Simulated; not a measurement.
# BiGe2Au2, a composed functional: a self-consistent calculation at fixed positions

Program: an electronic-structure code (development build), plane waves with its own PAW datasets. The cell is a known structure type with other elements put in, at an estimated volume. It was generated, and needn't be a real material.

## Input

Lengths are in Å, energies in eV and positions fractional. Keys for the starting density, mixing and convergence are left out.

```yaml
crystal:
  lattice:
    - [0.0, 4.519753, 0.0]
    - [4.519753, 0.0, 0.0]
    - [2.259877, 2.259877, -5.27556]
  atoms:
    - { symbol: Bi, position: [0.0, 0.0, 0.0] }
    - { symbol: Ge, position: [0.375, 0.375, 0.25] }
    - { symbol: Ge, position: [0.625, 0.625, 0.75] }
    - { symbol: Au, position: [0.75, 0.25, 0.5] }
    - { symbol: Au, position: [0.25, 0.75, 0.5] }
kpoints:
  mp_grid: { grid: [3, 3, 2], shift: [0, 0, 0] }
magnetization:
  spin_polarized: false
scf:
  occupations: { method: fermi_dirac }
hamiltonian:
  pseudopotentials: { kind: paw }
  xc:
    exchange: hjs_pbesol
    correlation: pbesol
    exx: { coeff: 0.153, omega: 0.248 }
basis:
  ecutwfc: 420
```

## Result

The hybrid ran on the mesh above. Its free energy and density were then corrected to a 4×4×4 mesh, by adding the change that a PBEsol run showed between the two meshes.

- Free energy: -46852.5588 eV per cell, -9370.5118 eV per atom (its zero depends on the PAW datasets)
- Valence electrons: 81
- k-points at the start of the run: 8
- Spin: not polarised

Electrons near each atom are the smooth valence density's integral over a sphere (radii in Å: Bi 1.40, Ge 1.40, Au 1.40). The spheres may overlap, only waves up to 11 Å⁻¹ are summed, and the values aren't ionic charges.

| Atom | Electrons |
|---|---|
| Bi 1 | 12.55 |
| Ge 2 | 12.93 |
| Ge 3 | 12.93 |
| Au 4 | 17.91 |
| Au 5 | 17.91 |

Long-wave Fourier components of the smooth valence density, as its integral over the cell times exp(-iG·r), in electrons:

| h k l | d, Å | Re | Im |
|---|---|---|---|
| 0 0 1 | 5.276 | -20.3 | 0.00 |
| 0 1 0 | 4.155 | -5.53 | 0.00 |
| 0 1 1 | 4.155 | -5.54 | 0.00 |
| 1 0 0 | 4.155 | -5.53 | 0.00 |
| 1 0 1 | 4.155 | -5.54 | 0.00 |
| 1 -1 0 | 3.196 | 3.55 | 0.00 |
| 1 1 1 | 3.196 | 3.56 | 0.00 |
| 0 1 2 | 2.776 | 20.1 | 0.00 |
| 0 1 -1 | 2.776 | 20.1 | 0.00 |
| 1 0 2 | 2.776 | 20.1 | 0.00 |
| 1 0 -1 | 2.776 | 20.1 | 0.00 |
| 1 1 2 | 2.733 | 28.4 | 0.00 |
| 1 -1 1 | 2.733 | 28.4 | 0.00 |
| 1 -1 -1 | 2.733 | 28.4 | 0.00 |

This state isn't known to be the ground state.
